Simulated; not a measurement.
# Rb2Cl6Pb, PBE: a self-consistent calculation at fixed positions

Program: an electronic-structure code (development build), plane waves with its own PAW datasets. The cell is disordered. It was generated, and needn't be a real material.

## Input

Lengths are in Å, energies in eV and positions fractional. Keys for the starting density, mixing and convergence are left out.

```yaml
crystal:
  lattice:
    - [7.242492, -0.970491, -0.280572]
    - [0.358469, 6.948179, -0.26758]
    - [0.554213, 0.0047, 5.3293]
  atoms:
    - { symbol: Rb, position: [0.598866, 0.60547, 0.681766] }
    - { symbol: Rb, position: [0.328416, 0.090193, 0.560973] }
    - { symbol: Cl, position: [0.003348, 0.019342, 0.144028] }
    - { symbol: Cl, position: [0.66053, 0.895712, 0.18749] }
    - { symbol: Cl, position: [0.044206, 0.709708, 0.686671] }
    - { symbol: Cl, position: [0.974027, 0.405316, 0.408419] }
    - { symbol: Cl, position: [0.8022, 0.052396, 0.605483] }
    - { symbol: Cl, position: [0.973107, 0.317174, 0.875434] }
    - { symbol: Pb, position: [0.220114, 0.68088, 0.142619] }
kpoints:
  mp_grid: { grid: [3, 3, 4], shift: [0.5, 0.0, 0.0] }
magnetization:
  spin_polarized: false
scf:
  occupations: { method: fermi_dirac }
  lower_state_search: "off"
hamiltonian:
  pseudopotentials: { kind: paw }
  xc: pbe
basis:
  ecutwfc: 420
```

## Result

- Free energy: -24922.4448 eV per cell, -2769.1605 eV per atom (its zero depends on the PAW datasets)
- Energy extrapolated to zero smearing: -24922.3515 eV per cell
- Valence electrons: 74
- k-points at the start of the run: 19
- Spin: not polarised

Electrons near each atom are the smooth valence density's integral over a sphere (radii in Å: Rb 1.40, Cl 1.28, Pb 1.40). The spheres may overlap, only waves up to 11 Å⁻¹ are summed, and the values aren't ionic charges.

| Atom | Electrons |
|---|---|
| Rb 1 | 7.44 |
| Rb 2 | 7.45 |
| Cl 3 | 6.15 |
| Cl 4 | 6.15 |
| Cl 5 | 6.19 |
| Cl 6 | 6.14 |
| Cl 7 | 6.11 |
| Cl 8 | 6.09 |
| Pb 9 | 11.80 |

Long-wave Fourier components of the smooth valence density, as the integral over the cell of the density times exp(-iG·r), in electrons:

| h k l | d, Å | Re | Im |
|---|---|---|---|
| 1 0 0 | 7.275 | 16.1 | -2.61 |
| 0 1 0 | 6.938 | 3.33 | 9.54 |
| 0 0 1 | 5.345 | -3.80 | -0.18 |
| 1 -1 0 | 5.229 | -8.55 | 10.4 |
| 1 1 0 | 4.836 | 3.08 | -1.27 |
| 1 0 1 | 4.441 | -2.80 | -6.49 |
| 0 1 -1 | 4.291 | -7.32 | 10.5 |
| 1 0 -1 | 4.186 | 10.5 | -2.44 |
| 0 1 1 | 4.180 | 3.52 | 2.22 |
| 1 -1 1 | 3.865 | 4.93 | 13.7 |
| 2 0 0 | 3.638 | 1.55 | -5.24 |
| 1 1 1 | 3.626 | 14.0 | 0.05 |
| 1 -1 -1 | 3.622 | -9.47 | 0.92 |
| 1 1 -1 | 3.547 | 3.57 | 5.43 |

This state isn't known to be the ground state.
